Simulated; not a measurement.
# Se2CrNi, RPBE: a self-consistent calculation at fixed positions

Program: an electronic-structure code (development build), plane waves with its own PAW datasets. The cell is a known structure type with other elements put in, then strained and with its atoms displaced. It was generated, and needn't be a real material.

## Input

Lengths are in Å, energies in eV and positions fractional. Keys for the starting density, mixing and convergence are left out.

```yaml
crystal:
  lattice:
    - [3.580061, 0.006181, 0.020742]
    - [-1.784678, 3.108584, -0.013881]
    - [-1.751687, 1.026991, 6.442688]
  atoms:
    - { symbol: Se, position: [0.004226, 0.015942, 0.000872] }
    - { symbol: Se, position: [0.129632, 0.878952, 0.386942] }
    - { symbol: Cr, position: [0.725617, 0.255663, 0.225062] }
    - { symbol: Ni, position: [0.236009, 0.716064, 0.763263] }
kpoints:
  mp_grid: { grid: [6, 6, 3], shift: [0.0, 0.5, 0.5] }
magnetization:
  spin_polarized: false
scf:
  occupations: { method: gaussian, width: 0.2038 }
  lower_state_search: "off"
hamiltonian:
  pseudopotentials: { kind: paw }
  xc: rpbe
basis:
  ecutwfc: 420
```

## Result

- Free energy: -20175.8720 eV per cell, -5043.9680 eV per atom (its zero depends on the PAW datasets)
- Energy extrapolated to zero smearing: -20175.8189 eV per cell
- Valence electrons: 64
- k-points at the start of the run: 54
- Spin: not polarised

Electrons near each atom are the smooth valence density's integral over a sphere (radii in Å: Se 1.40, Cr 1.40, Ni 1.38). The spheres may overlap, only waves up to 11 Å⁻¹ are summed, and the values aren't ionic charges.

| Atom | Electrons |
|---|---|
| Se 1 | 15.30 |
| Se 2 | 15.50 |
| Cr 3 | 13.81 |
| Ni 4 | 17.35 |

Long-wave Fourier components of the smooth valence density, as its integral over the cell times exp(-iG·r), in electrons:

| h k l | d, Å | Re | Im |
|---|---|---|---|
| 0 0 1 | 6.454 | 6.83 | -5.27 |
| 0 0 2 | 3.227 | -10.2 | 10.4 |
| 0 1 0 | 3.073 | 15.7 | 10.3 |
| 1 0 0 | 3.073 | 18.3 | -12.5 |
| 1 -1 -1 | 3.054 | 19.0 | 13.3 |
| 1 -1 0 | 2.961 | -11.9 | -10.0 |
| 0 1 1 | 2.960 | -13.1 | -14.8 |
| 1 0 -1 | 2.951 | -12.4 | 8.21 |
| 1 0 1 | 2.626 | 20.9 | 3.36 |
| 0 1 -1 | 2.620 | 20.4 | 0.70 |
| 1 -1 -2 | 2.597 | 21.0 | -1.09 |
| 1 -1 1 | 2.433 | -1.98 | 3.36 |
| 0 1 2 | 2.423 | 2.28 | 2.13 |
| 1 0 -2 | 2.413 | -0.77 | -3.56 |

This state isn't known to be the ground state.
